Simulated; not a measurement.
# Ba2Na2O5B2, a composed functional: a self-consistent calculation at fixed positions

Program: an electronic-structure code (development build), plane waves with its own PAW datasets. The cell is a crystal's, with a point defect. It was generated, and needn't be a real material.

## Input

Lengths are in Å, energies in eV and positions fractional. Keys for the starting density, mixing and convergence are left out.

```yaml
crystal:
  lattice:
    - [4.807123, 2.850328, -0.114975]
    - [4.883337, -2.981457, -0.051784]
    - [1.069991, 0.05639, -6.032977]
  atoms:
    - { symbol: Ba, position: [0.663817, 0.661542, 0.257826] }
    - { symbol: Ba, position: [0.326682, 0.341951, 0.750751] }
    - { symbol: Na, position: [0.994085, 0.00974, 0.005362] }
    - { symbol: Na, position: [0.99565, 0.994351, 0.4892] }
    - { symbol: O, position: [0.801687, 0.782907, 0.826936] }
    - { symbol: O, position: [0.828134, 0.377423, 0.709636] }
    - { symbol: O, position: [0.616059, 0.199245, 0.286333] }
    - { symbol: O, position: [0.180451, 0.616671, 0.298623] }
    - { symbol: O, position: [0.392528, 0.81239, 0.704381] }
    - { symbol: B, position: [0.676808, 0.661167, 0.746488] }
    - { symbol: B, position: [0.338233, 0.335195, 0.259188] }
kpoints:
  mp_grid: { grid: [4, 4, 3], shift: [0.0, 0.0, 0.0] }
magnetization:
  spin_polarized: false
scf:
  occupations: { method: fermi_dirac, width: 0.0175 }
  lower_state_search: "off"
hamiltonian:
  pseudopotentials: { kind: paw }
  xc: { exchange: { rpw86: 0.12, pbe: 0.88 }, correlation: vwn5 }
total_charge: 2
basis:
  ecutwfc: 420
```

## Result

- Free energy: -18267.0450 eV per cell, -1660.6405 eV per atom (its zero depends on the PAW datasets)
- Energy extrapolated to zero smearing: -18267.0406 eV per cell
- Valence electrons: 72
- k-points at the start of the run: 26
- Spin: not polarised

Electrons near each atom are the smooth valence density's integral over a sphere (radii in Å: Ba 1.40, Na 1.40, O 0.95, B 1.15). The spheres may overlap, only waves up to 11 Å⁻¹ are summed, and the values aren't ionic charges.

| Atom | Electrons |
|---|---|
| Ba 1 | 7.31 |
| Ba 2 | 7.29 |
| Na 3 | 8.25 |
| Na 4 | 8.29 |
| O 5 | 5.81 |
| O 6 | 5.72 |
| O 7 | 5.73 |
| O 8 | 5.68 |
| O 9 | 5.71 |
| B 10 | 4.69 |
| B 11 | 3.75 |

Long-wave Fourier components of the smooth valence density, as its integral over the cell times exp(-iG·r), in electrons:

| h k l | d, Å | Re | Im |
|---|---|---|---|
| 0 0 1 | 6.013 | -3.94 | 4.63 |
| 0 1 0 | 5.038 | 3.43 | 5.16 |
| 1 0 0 | 4.904 | 5.68 | 5.89 |
| 1 1 0 | 4.755 | 9.76 | 2.80 |
| 1 1 1 | 4.136 | 6.89 | -4.72 |
| 1 0 1 | 4.042 | 1.20 | 4.04 |
| 0 1 1 | 4.027 | 0.78 | 1.71 |
| 0 1 -1 | 3.715 | 3.25 | 0.61 |
| 1 0 -1 | 3.597 | 2.72 | 1.28 |
| 1 1 -1 | 3.423 | -14.1 | 6.21 |
| 0 0 2 | 3.006 | -14.2 | 4.63 |
| 1 -1 0 | 2.914 | 10.1 | 0.52 |
| 1 2 0 | 2.821 | 19.4 | -4.06 |
| 1 1 2 | 2.795 | 4.07 | -3.48 |

This state isn't known to be the ground state.
